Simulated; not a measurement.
# Mo4Sb4, a composed functional: a self-consistent calculation at fixed positions

Program: an electronic-structure code (development build), plane waves with its own PAW datasets. The cell is a known structure type with other elements put in, at an estimated volume. It was generated, and needn't be a real material.

## Input

Lengths are in Å, energies in eV and positions fractional. Keys for the starting density, mixing and convergence are left out.

```yaml
crystal:
  lattice:
    - [0.0, 3.87454839, 0.0]
    - [3.87454839, 0.0, 0.0]
    - [1.93727419, 1.93727419, -10.52906987]
  atoms:
    - { symbol: Mo, position: [0.197, 0.197, 0.606] }
    - { symbol: Mo, position: [0.947, 0.447, 0.106] }
    - { symbol: Mo, position: [0.553, 0.053, 0.894] }
    - { symbol: Mo, position: [0.803, 0.803, 0.394] }
    - { symbol: Sb, position: [0.352, 0.352, 0.296] }
    - { symbol: Sb, position: [0.102, 0.602, 0.796] }
    - { symbol: Sb, position: [0.398, 0.898, 0.204] }
    - { symbol: Sb, position: [0.648, 0.648, 0.704] }
kpoints:
  mp_grid: { grid: [5, 5, 2], shift: [0.0, 0.0, 0.0] }
magnetization:
  spin_polarized: false
scf:
  occupations: { method: gaussian, width: 0.0897 }
  lower_state_search: "off"
hamiltonian:
  pseudopotentials: { kind: paw }
  xc: { exchange: r2scan, correlation: pbesol }
basis:
  ecutwfc: 500
```

## Result

- Free energy: -45906.6989 eV per cell, -5738.3374 eV per atom (its zero depends on the PAW datasets)
- Energy extrapolated to zero smearing: -45906.6741 eV per cell
- Valence electrons: 116
- k-points at the start of the run: 18
- Spin: not polarised

Electrons near each atom are the smooth valence density's integral over a sphere (radii in Å: Mo 1.40, Sb 1.40). The spheres may overlap, only waves up to 11 Å⁻¹ are summed, and the values aren't ionic charges.

| Atom | Electrons |
|---|---|
| Mo 1 | 12.54 |
| Mo 2 | 12.54 |
| Mo 3 | 12.54 |
| Mo 4 | 12.54 |
| Sb 5 | 14.18 |
| Sb 6 | 14.18 |
| Sb 7 | 14.18 |
| Sb 8 | 14.18 |

Long-wave Fourier components of the smooth valence density, as its integral over the cell times exp(-iG·r), in electrons:

| h k l | d, Å | Re | Im |
|---|---|---|---|
| 0 0 2 | 5.264 | -30.3 | 0.00 |
| 0 1 0 | 3.811 | -6.32 | 6.32 |
| 0 1 1 | 3.811 | -6.32 | -6.32 |
| 1 0 0 | 3.811 | -6.32 | -6.32 |
| 1 0 1 | 3.811 | -6.32 | 6.32 |
| 0 1 2 | 3.392 | 3.64 | -3.64 |
| 0 1 -1 | 3.392 | 3.64 | 3.64 |
| 1 0 2 | 3.392 | 3.64 | 3.64 |
| 1 0 -1 | 3.392 | 3.64 | -3.64 |
| 0 1 3 | 2.852 | 15.7 | 15.7 |
| 0 1 -2 | 2.852 | 15.7 | -15.7 |
| 1 0 3 | 2.852 | 15.7 | -15.7 |
| 1 0 -2 | 2.852 | 15.7 | 15.7 |
| 1 1 0 | 2.651 | -30.1 | 0.00 |

This state isn't known to be the ground state.
